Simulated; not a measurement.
# CaBi2O6, r2SCAN: a self-consistent calculation at fixed positions

Program: an electronic-structure code (development build), plane waves with its own PAW datasets. The cell is a known structure type with other elements put in, then strained and with its atoms displaced. It was generated, and needn't be a real material.

## Input

Lengths are in Å, energies in eV and positions fractional. Keys for the starting density, mixing and convergence are left out.

```yaml
crystal:
  lattice:
    - [3.004891, 4.977866, -0.05868]
    - [-2.790216, 4.853923, -0.008815]
    - [-0.04806, -0.037557, 5.025676]
  atoms:
    - { symbol: Ca, position: [0.999974, 0.000121, 0.966991] }
    - { symbol: Bi, position: [0.316828, 0.340112, 0.507122] }
    - { symbol: Bi, position: [0.683334, 0.65327, 0.525854] }
    - { symbol: O, position: [0.664975, 0.327631, 0.274891] }
    - { symbol: O, position: [0.974024, 0.636725, 0.260727] }
    - { symbol: O, position: [0.389477, 0.966838, 0.265053] }
    - { symbol: O, position: [0.981109, 0.363189, 0.712539] }
    - { symbol: O, position: [0.379177, 0.625738, 0.704769] }
    - { symbol: O, position: [0.624933, 0.031151, 0.697944] }
kpoints:
  mp_grid: { grid: [4, 4, 4], shift: [0.0, 0.5, 0.5] }
magnetization:
  spin_polarized: false
scf:
  occupations: { method: fermi_dirac }
  lower_state_search: "off"
hamiltonian:
  pseudopotentials: { kind: paw }
  xc: r2scan
basis:
  ecutwfc: 500
```

## Result

- Free energy: -30051.1618 eV per cell, -3339.0180 eV per atom (its zero depends on the PAW datasets)
- Energy extrapolated to zero smearing: -30051.1569 eV per cell
- Valence electrons: 76
- k-points at the start of the run: 32
- Spin: not polarised

Electrons near each atom are the smooth valence density's integral over a sphere (radii in Å: Ca 1.40, Bi 1.40, O 0.95). The spheres may overlap, only waves up to 11 Å⁻¹ are summed, and the values aren't ionic charges.

| Atom | Electrons |
|---|---|
| Ca 1 | 8.31 |
| Bi 2 | 12.94 |
| Bi 3 | 13.14 |
| O 4 | 5.56 |
| O 5 | 5.60 |
| O 6 | 5.57 |
| O 7 | 5.76 |
| O 8 | 5.72 |
| O 9 | 5.71 |

Long-wave Fourier components of the smooth valence density, as its integral over the cell times exp(-iG·r), in electrons:

| h k l | d, Å | Re | Im |
|---|---|---|---|
| 1 0 0 | 5.085 | -5.70 | 2.95 |
| 0 0 1 | 5.025 | -21.2 | 3.12 |
| 1 1 0 | 4.912 | -7.03 | -0.94 |
| 0 1 0 | 4.897 | -7.57 | -1.21 |
| 1 0 -1 | 3.615 | 14.7 | -0.58 |
| 1 1 -1 | 3.537 | 14.9 | -1.84 |
| 1 0 1 | 3.534 | 15.0 | -0.64 |
| 0 1 1 | 3.521 | 17.0 | -0.12 |
| 0 1 -1 | 3.493 | 15.3 | 1.72 |
| 1 1 1 | 3.489 | 16.1 | 1.62 |
| 2 1 0 | 2.905 | 7.72 | -0.66 |
| 1 -1 0 | 2.895 | 4.74 | 0.04 |
| 1 2 0 | 2.799 | 10.3 | -0.06 |
| 2 0 0 | 2.542 | 2.99 | 2.60 |

This state isn't known to be the ground state.
